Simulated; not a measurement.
# VF6, a composed functional: a self-consistent calculation at fixed positions

Program: an electronic-structure code (development build), plane waves with its own PAW datasets. The system is an isolated atom, molecule or cluster in a periodic box.

## Input

Lengths are in Å, energies in eV and positions fractional. Keys for the starting density, mixing and convergence are left out.

```yaml
crystal:
  lattice:
    - [13.871126, 0.0, 0.0]
    - [0.0, 13.909598, 0.0]
    - [0.0, 0.0, 14.218754]
  atoms:
    - { symbol: V, position: [0.494974698, 0.496598323, 0.500812112] }
    - { symbol: F, position: [0.392805369, 0.39171893, 0.533602753] }
    - { symbol: F, position: [0.584875683, 0.445279167, 0.616798157] }
    - { symbol: F, position: [0.607194631, 0.60828107, 0.469833258] }
    - { symbol: F, position: [0.410144592, 0.549007114, 0.383201843] }
    - { symbol: F, position: [0.423602658, 0.600661394, 0.596222897] }
    - { symbol: F, position: [0.564188098, 0.401000576, 0.40483627] }
kpoints:
  mp_grid: { grid: [1, 1, 1], shift: [0.0, 0.0, 0.0] }
magnetization:
  spin_polarized: false
scf:
  occupations: { method: fermi_dirac }
  lower_state_search: "off"
hamiltonian:
  pseudopotentials: { kind: paw }
  xc: { exchange: r2scan, correlation: pbe }
total_charge: 1
basis:
  ecutwfc: 500
```

## Result

- Free energy: -7753.6668 eV per cell, -1107.6667 eV per atom (its zero depends on the PAW datasets)
- Energy extrapolated to zero smearing: -7753.3951 eV per cell
- Valence electrons: 54
- k-points at the start of the run: 1
- Spin: not polarised

Electrons near each atom are the smooth valence density's integral over a sphere (radii in Å: V 1.40, F 0.96). The spheres may overlap, only waves up to 11 Å⁻¹ are summed, and the values aren't ionic charges.

| Atom | Electrons |
|---|---|
| V 1 | 11.29 |
| F 2 | 6.43 |
| F 3 | 6.40 |
| F 4 | 6.38 |
| F 5 | 6.40 |
| F 6 | 6.39 |
| F 7 | 6.41 |

Long-wave Fourier components of the smooth valence density, as its integral over the cell times exp(-iG·r), in electrons:

| h k l | d, Å | Re | Im |
|---|---|---|---|
| 0 0 1 | 14.219 | -46.9 | 0.24 |
| 0 1 0 | 13.910 | -46.8 | -0.44 |
| 1 0 0 | 13.871 | -46.8 | -1.04 |
| 0 1 1 | 9.943 | 40.7 | 0.26 |
| 0 1 -1 | 9.943 | 40.5 | 0.50 |
| 1 0 1 | 9.929 | 40.9 | 0.72 |
| 1 0 -1 | 9.929 | 40.5 | 1.02 |
| 1 1 0 | 9.822 | 41.1 | 1.52 |
| 1 -1 0 | 9.822 | 40.4 | 0.37 |
| 1 1 1 | 8.081 | -33.9 | -1.05 |
| 1 1 -1 | 8.081 | -35.5 | -1.51 |
| 1 -1 1 | 8.081 | -35.9 | -0.39 |
| 1 -1 -1 | 8.081 | -36.4 | -0.21 |
| 0 0 2 | 7.109 | 29.4 | -0.40 |

This state isn't known to be the ground state.
